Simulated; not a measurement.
# Ag5S3PCl2, r2SCAN: a self-consistent calculation at fixed positions

Program: an electronic-structure code (development build), plane waves with its own PAW datasets. The cell is a crystal's, with a point defect. It was generated, and needn't be a real material.

## Input

Lengths are in Å, energies in eV and positions fractional. Keys for the starting density, mixing and convergence are left out.

```yaml
crystal:
  lattice:
    - [-7.558693, 0.027797, 0.042316]
    - [-0.035832, 0.043005, 6.493402]
    - [-0.038783, 5.806344, 3.284825]
  atoms:
    - { symbol: Ag, position: [0.487201, 0.431973, 0.955035] }
    - { symbol: Ag, position: [0.786476, 0.67969, 0.436098] }
    - { symbol: Ag, position: [0.25132, 0.081885, 0.619122] }
    - { symbol: Ag, position: [0.20849, 0.662987, 0.423354] }
    - { symbol: Ag, position: [0.781338, 0.047125, 0.677758] }
    - { symbol: S, position: [0.0049, 0.393259, 0.723874] }
    - { symbol: S, position: [0.034041, 0.04371, 0.293935] }
    - { symbol: P, position: [0.024479, 0.412038, 0.987056] }
    - { symbol: S, position: [0.179721, 0.684865, 0.935971] }
    - { symbol: Cl, position: [0.486785, 0.935822, 0.331243] }
    - { symbol: Cl, position: [0.52938, 0.295154, 0.633034] }
kpoints:
  mp_grid: { grid: [3, 3, 3], shift: [0.0, 0.0, 0.5] }
magnetization:
  spin_polarized: false
scf:
  occupations: { method: fermi_dirac }
hamiltonian:
  pseudopotentials: { kind: paw }
  xc: r2scan
basis:
  ecutwfc: 500
```

## Result

- Free energy: -43662.9830 eV per cell, -3969.3621 eV per atom (its zero depends on the PAW datasets)
- Energy extrapolated to zero smearing: -43662.9719 eV per cell
- Valence electrons: 132
- k-points at the start of the run: 14
- Spin: not polarised

Electrons near each atom are the smooth valence density's integral over a sphere (radii in Å: Ag 1.40, S 1.32, P 1.39, Cl 1.28). The spheres may overlap, only waves up to 11 Å⁻¹ are summed, and the values aren't ionic charges.

| Atom | Electrons |
|---|---|
| Ag 1 | 17.78 |
| Ag 2 | 17.88 |
| Ag 3 | 17.93 |
| Ag 4 | 17.99 |
| Ag 5 | 17.84 |
| S 6 | 5.81 |
| S 7 | 5.29 |
| P 8 | 5.43 |
| S 9 | 5.48 |
| Cl 10 | 6.18 |
| Cl 11 | 6.25 |

Long-wave Fourier components of the smooth valence density, as its integral over the cell times exp(-iG·r), in electrons:

| h k l | d, Å | Re | Im |
|---|---|---|---|
| 1 0 0 | 7.558 | -1.36 | -7.74 |
| 0 0 1 | 5.784 | -34.6 | 18.3 |
| 0 1 1 | 5.694 | 5.56 | -7.71 |
| 0 1 0 | 5.630 | -0.88 | 4.29 |
| 1 0 1 | 4.609 | -18.3 | -4.29 |
| 1 0 -1 | 4.578 | -10.1 | 1.91 |
| 1 1 1 | 4.577 | 12.6 | 10.8 |
| 1 1 0 | 4.529 | 6.86 | 15.4 |
| 1 -1 -1 | 4.519 | 8.64 | 1.34 |
| 1 -1 0 | 4.502 | 7.84 | -7.47 |
| 2 0 0 | 3.779 | -23.4 | 1.31 |
| 0 1 2 | 3.335 | -62.4 | -17.7 |
| 0 1 -1 | 3.296 | -42.8 | -28.1 |
| 0 2 1 | 3.246 | 10.4 | 54.1 |

This state isn't known to be the ground state.
